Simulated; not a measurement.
# O5InBiBa2, PBE: a self-consistent calculation at fixed positions

Program: an electronic-structure code (development build), plane waves with its own PAW datasets. The cell is a known structure type with other elements put in, at an estimated volume. It was generated, and needn't be a real material.

## Input

Lengths are in Å, energies in eV and positions fractional. Keys for the starting density, mixing and convergence are left out.

```yaml
crystal:
  lattice:
    - [3.993395, 0.0, 0.0]
    - [0.0, 3.993395, 0.0]
    - [0.0, 0.0, 9.895322]
  atoms:
    - { symbol: O, position: [0.5, 0.5, 0.0], spin: 0.1111 }
    - { symbol: In, position: [0.0, 0.0, 0.5], spin: 0.1111 }
    - { symbol: O, position: [0.5, 0.0, 0.5], spin: 0.1111 }
    - { symbol: O, position: [0.0, 0.5, 0.5], spin: 0.1111 }
    - { symbol: Bi, position: [0.0, 0.0, 0.0], spin: 0.1111 }
    - { symbol: O, position: [0.0, 0.0, 0.3], spin: 0.1111 }
    - { symbol: O, position: [0.0, 0.0, 0.7], spin: 0.1111 }
    - { symbol: Ba, position: [0.5, 0.5, 0.308], spin: 0.1111 }
    - { symbol: Ba, position: [0.5, 0.5, 0.692], spin: 0.1111 }
kpoints:
  mp_grid: { grid: [5, 5, 2], shift: [0.0, 0.0, 0.5] }
magnetization:
  spin_polarized: true
scf:
  occupations: { method: fermi_dirac, width: 0.0338 }
hamiltonian:
  pseudopotentials: { kind: paw }
  xc: pbe
basis:
  ecutwfc: 420
total_charge: -1.0
```

## Result

- Free energy: -32721.9523 eV per cell, -3635.7725 eV per atom (its zero depends on the PAW datasets)
- Energy extrapolated to zero smearing: -32721.9498 eV per cell
- Valence electrons: 79
- k-points at the start of the run: 6
- Spin: collinear, with every site's spin moment under 0.01 μB

Electrons near each atom are the smooth valence density's integral over a sphere (radii in Å: O 0.95, In 1.40, Bi 1.40, Ba 1.40). The spheres may overlap, only waves up to 11 Å⁻¹ are summed, and the values aren't ionic charges.

| Atom | Electrons |
|---|---|
| O 1 | 5.42 |
| In 2 | 12.69 |
| O 3 | 5.82 |
| O 4 | 5.82 |
| Bi 5 | 12.56 |
| O 6 | 5.65 |
| O 7 | 5.65 |
| Ba 8 | 7.47 |
| Ba 9 | 7.47 |

Long-wave Fourier components of the smooth valence density, as its integral over the cell times exp(-iG·r), in electrons:

| h k l | d, Å | Re | Im |
|---|---|---|---|
| 0 0 1 | 9.895 | -14.2 | 0.00 |
| 0 0 2 | 4.948 | 19.7 | 0.00 |
| 0 1 0 | 3.993 | 14.0 | 0.00 |
| 1 0 0 | 3.993 | 14.0 | 0.00 |
| 0 1 1 | 3.703 | -4.10 | 0.00 |
| 0 1 -1 | 3.703 | -4.10 | 0.00 |
| 1 0 1 | 3.703 | -4.10 | 0.00 |
| 1 0 -1 | 3.703 | -4.10 | 0.00 |
| 0 0 3 | 3.298 | 10.7 | 0.00 |
| 0 1 2 | 3.107 | 9.18 | 0.00 |
| 0 1 -2 | 3.107 | 9.18 | 0.00 |
| 1 0 2 | 3.107 | 9.18 | 0.00 |
| 1 0 -2 | 3.107 | 9.18 | 0.00 |
| 1 1 0 | 2.824 | 24.9 | 0.00 |

This state isn't known to be the ground state.
